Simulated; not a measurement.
# Mg2S2Ga3Bi3, r2SCAN: a self-consistent calculation at fixed positions

Program: an electronic-structure code (development build), plane waves with its own PAW datasets. The cell is a stack of two films. It was generated, and needn't be a real material.

## Input

Lengths are in Å, energies in eV and positions fractional. Keys for the starting density, mixing and convergence are left out.

```yaml
crystal:
  lattice:
    - [3.911213, 0.062706, 0.03388]
    - [0.062706, 3.912257, -0.010673]
    - [0.129308, -0.040735, 14.519434]
  atoms:
    - { symbol: Mg, position: [0.452166, 0.717572, 0.078089] }
    - { symbol: Mg, position: [0.937773, 0.211766, 0.226638] }
    - { symbol: S, position: [0.940391, 0.22277, 0.07592] }
    - { symbol: S, position: [0.442196, 0.73217, 0.227006] }
    - { symbol: Ga, position: [0.970794, 0.884989, 0.427248] }
    - { symbol: Ga, position: [0.473194, 0.398688, 0.647885] }
    - { symbol: Ga, position: [0.963529, 0.885663, 0.876684] }
    - { symbol: Bi, position: [0.478161, 0.393552, 0.427381] }
    - { symbol: Bi, position: [0.972957, 0.887033, 0.654004] }
    - { symbol: Bi, position: [0.479277, 0.38165, 0.876647] }
kpoints:
  mp_grid: { grid: [5, 5, 2], shift: [0.5, 0.5, 0.5] }
magnetization:
  spin_polarized: false
scf:
  occupations: { method: fermi_dirac }
  lower_state_search: "off"
hamiltonian:
  pseudopotentials: { kind: paw }
  xc: r2scan
basis:
  ecutwfc: 500
```

## Result

- Free energy: -54270.5493 eV per cell, -5427.0549 eV per atom (its zero depends on the PAW datasets)
- Energy extrapolated to zero smearing: -54270.4842 eV per cell
- Valence electrons: 116
- k-points at the start of the run: 25
- Spin: not polarised

Electrons near each atom are the smooth valence density's integral over a sphere (radii in Å: Mg 1.40, S 1.32, Ga 1.40, Bi 1.40). The spheres may overlap, only waves up to 11 Å⁻¹ are summed, and the values aren't ionic charges.

| Atom | Electrons |
|---|---|
| Mg 1 | 9.06 |
| Mg 2 | 9.03 |
| S 3 | 5.46 |
| S 4 | 5.47 |
| Ga 5 | 12.01 |
| Ga 6 | 12.01 |
| Ga 7 | 11.99 |
| Bi 8 | 12.92 |
| Bi 9 | 12.91 |
| Bi 10 | 12.95 |

Long-wave Fourier components of the smooth valence density, as its integral over the cell times exp(-iG·r), in electrons:

| h k l | d, Å | Re | Im |
|---|---|---|---|
| 0 0 1 | 14.518 | -4.80 | 6.54 |
| 0 0 2 | 7.259 | 2.14 | 5.19 |
| 0 0 3 | 4.839 | -2.57 | -0.30 |
| 0 1 0 | 3.911 | 0.03 | 1.07 |
| 1 0 0 | 3.909 | -0.30 | 2.22 |
| 1 0 1 | 3.792 | -1.85 | -2.03 |
| 0 1 -1 | 3.782 | 2.42 | 3.40 |
| 0 1 1 | 3.771 | -1.65 | 1.17 |
| 1 0 -1 | 3.758 | -3.18 | 1.62 |
| 0 0 4 | 3.629 | -34.7 | 27.2 |
| 1 0 2 | 3.468 | -7.77 | 2.20 |
| 0 1 -2 | 3.451 | -3.28 | 3.63 |
| 0 1 2 | 3.434 | -0.75 | 8.24 |
| 1 0 -2 | 3.417 | -3.87 | -6.01 |

This state isn't known to be the ground state.
